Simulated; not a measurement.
# SbMn2Na3O6, PBE: a self-consistent calculation at fixed positions

Program: an electronic-structure code (development build), plane waves with its own PAW datasets. The cell matches entry 7700060 of the Crystallography Open Database, at 1.031 times its volume per atom.

## Input

Lengths are in Å, energies in eV and positions fractional. Keys for the starting density, mixing and convergence are left out.

```yaml
crystal:
  lattice:
    - [2.772894, 4.790343, 0.0]
    - [2.772894, -4.790343, 0.0]
    - [1.876831, 0.0, -5.455236]
  atoms:
    - { symbol: Sb, position: [0.0, 0.0, 0.0] }
    - { symbol: Mn, position: [0.6664, 0.3336, 0.0] }
    - { symbol: Mn, position: [0.3336, 0.6664, 0.0] }
    - { symbol: Na, position: [0.5, 0.5, 0.5] }
    - { symbol: Na, position: [0.8328, 0.1672, 0.5] }
    - { symbol: Na, position: [0.1672, 0.8328, 0.5] }
    - { symbol: O, position: [0.6316, 0.943, 0.2094] }
    - { symbol: O, position: [0.057, 0.3684, 0.7906] }
    - { symbol: O, position: [0.3684, 0.057, 0.7906] }
    - { symbol: O, position: [0.943, 0.6316, 0.2094] }
    - { symbol: O, position: [0.7579, 0.7579, 0.8039] }
    - { symbol: O, position: [0.2421, 0.2421, 0.1961] }
kpoints:
  mp_grid: { grid: [4, 4, 4], shift: [0.5, 0.5, 0.5] }
magnetization:
  spin_polarized: false
scf:
  occupations: { method: fermi_dirac }
  lower_state_search: "off"
hamiltonian:
  pseudopotentials: { kind: paw }
  xc: pbe
basis:
  ecutwfc: 420
```

## Result

- Free energy: -22145.5221 eV per cell, -1845.4602 eV per atom (its zero depends on the PAW datasets)
- Energy extrapolated to zero smearing: -22145.3395 eV per cell
- Valence electrons: 108
- k-points at the start of the run: 20
- Spin: not polarised

Electrons near each atom are the smooth valence density's integral over a sphere (radii in Å: Sb 1.40, Mn 1.40, Na 1.40, O 0.95). The spheres may overlap, only waves up to 11 Å⁻¹ are summed, and the values aren't ionic charges.

| Atom | Electrons |
|---|---|
| Sb 1 | 13.79 |
| Mn 2 | 14.27 |
| Mn 3 | 14.27 |
| Na 4 | 8.38 |
| Na 5 | 8.42 |
| Na 6 | 8.42 |
| O 7 | 5.65 |
| O 8 | 5.65 |
| O 9 | 5.65 |
| O 10 | 5.65 |
| O 11 | 5.67 |
| O 12 | 5.67 |

Long-wave Fourier components of the smooth valence density, as its integral over the cell times exp(-iG·r), in electrons:

| h k l | d, Å | Re | Im |
|---|---|---|---|
| 0 0 1 | 5.455 | 23.9 | 0.00 |
| 1 -1 0 | 4.790 | 1.52 | 0.00 |
| 0 1 0 | 4.600 | 2.06 | 0.00 |
| 1 0 0 | 4.600 | 2.06 | 0.00 |
| 0 1 1 | 4.148 | 0.68 | 0.00 |
| 1 0 1 | 4.148 | 0.68 | 0.00 |
| 1 -1 -1 | 3.599 | 0.08 | 0.00 |
| 1 -1 1 | 3.599 | 0.08 | 0.00 |
| 1 0 -1 | 3.107 | -1.86 | 0.00 |
| 0 1 -1 | 3.107 | -1.86 | 0.00 |
| 1 1 1 | 2.736 | 8.50 | 0.00 |
| 0 0 2 | 2.728 | 25.4 | 0.00 |
| 2 -1 0 | 2.728 | 5.06 | 0.00 |
| 1 -2 0 | 2.728 | 5.06 | 0.00 |

This state isn't known to be the ground state.
